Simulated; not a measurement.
# Tl4Pb2CdS9, PBE: a self-consistent calculation at fixed positions

Program: an electronic-structure code (development build), plane waves with its own PAW datasets. The cell is a known structure type with other elements put in, then strained and with its atoms displaced. It was generated, and needn't be a real material.

## Input

Lengths are in Å, energies in eV and positions fractional. Keys for the starting density, mixing and convergence are left out.

```yaml
crystal:
  lattice:
    - [-0.046233, 3.99576, -0.039602]
    - [6.673413, -2.073702, 0.023147]
    - [2.618029, 0.11744, -15.161207]
  atoms:
    - { symbol: Tl, position: [0.736258, 0.511364, 0.863772] }
    - { symbol: Tl, position: [0.286941, 0.528139, 0.123462] }
    - { symbol: Tl, position: [0.346132, 0.697955, 0.556256] }
    - { symbol: Tl, position: [0.663764, 0.298769, 0.442271] }
    - { symbol: Pb, position: [0.052092, 0.085543, 0.677996] }
    - { symbol: Pb, position: [0.941983, 0.895838, 0.32099] }
    - { symbol: Cd, position: [0.974669, 0.988161, 0.001378] }
    - { symbol: S, position: [0.583804, 0.240264, 0.034164] }
    - { symbol: S, position: [0.434956, 0.74045, 0.971051] }
    - { symbol: S, position: [0.134812, 0.279653, 0.836622] }
    - { symbol: S, position: [0.907312, 0.779332, 0.162984] }
    - { symbol: S, position: [0.028829, 0.994648, 0.505198] }
    - { symbol: S, position: [0.764235, 0.442505, 0.614079] }
    - { symbol: S, position: [0.248228, 0.574503, 0.3907] }
    - { symbol: S, position: [0.376771, 0.794191, 0.727104] }
    - { symbol: S, position: [0.583389, 0.197181, 0.277897] }
kpoints:
  mp_grid: { grid: [5, 3, 2], shift: [0.0, 0.0, 0.0] }
magnetization:
  spin_polarized: false
scf:
  occupations: { method: fermi_dirac }
  lower_state_search: "off"
hamiltonian:
  pseudopotentials: { kind: paw }
  xc: pbe
basis:
  ecutwfc: 420
```

## Result

- Free energy: -85963.8832 eV per cell, -5372.7427 eV per atom (its zero depends on the PAW datasets)
- Energy extrapolated to zero smearing: -85963.7725 eV per cell
- Valence electrons: 154
- k-points at the start of the run: 16
- Spin: not polarised

Electrons near each atom are the smooth valence density's integral over a sphere (radii in Å: Tl 1.40, Pb 1.40, Cd 1.40, S 1.32). The spheres may overlap, only waves up to 11 Å⁻¹ are summed, and the values aren't ionic charges.

| Atom | Electrons |
|---|---|
| Tl 1 | 11.15 |
| Tl 2 | 11.16 |
| Tl 3 | 11.22 |
| Tl 4 | 11.20 |
| Pb 5 | 11.88 |
| Pb 6 | 11.90 |
| Cd 7 | 18.70 |
| S 8 | 5.12 |
| S 9 | 5.27 |
| S 10 | 5.20 |
| S 11 | 5.23 |
| S 12 | 5.24 |
| S 13 | 5.21 |
| S 14 | 5.23 |
| S 15 | 5.16 |
| S 16 | 5.13 |

Long-wave Fourier components of the smooth valence density, as its integral over the cell times exp(-iG·r), in electrons:

| h k l | d, Å | Re | Im |
|---|---|---|---|
| 0 0 1 | 15.160 | 2.43 | 0.54 |
| 0 0 2 | 7.580 | 20.9 | -0.81 |
| 0 1 0 | 6.552 | 7.65 | 5.85 |
| 0 1 1 | 6.425 | 7.46 | 0.06 |
| 0 1 -1 | 5.674 | -2.00 | 4.48 |
| 0 1 2 | 5.435 | 10.8 | -1.68 |
| 0 0 3 | 5.053 | 16.0 | -2.60 |
| 0 1 -2 | 4.586 | -4.14 | 3.16 |
| 0 1 3 | 4.378 | 30.9 | 1.33 |
| 1 -1 0 | 3.849 | 20.0 | 0.40 |
| 1 0 0 | 3.793 | 17.5 | 1.49 |
| 0 0 4 | 3.790 | 0.46 | -3.96 |
| 1 -1 -1 | 3.758 | 20.1 | 2.56 |
| 1 0 1 | 3.740 | 10.6 | 3.46 |

This state isn't known to be the ground state.
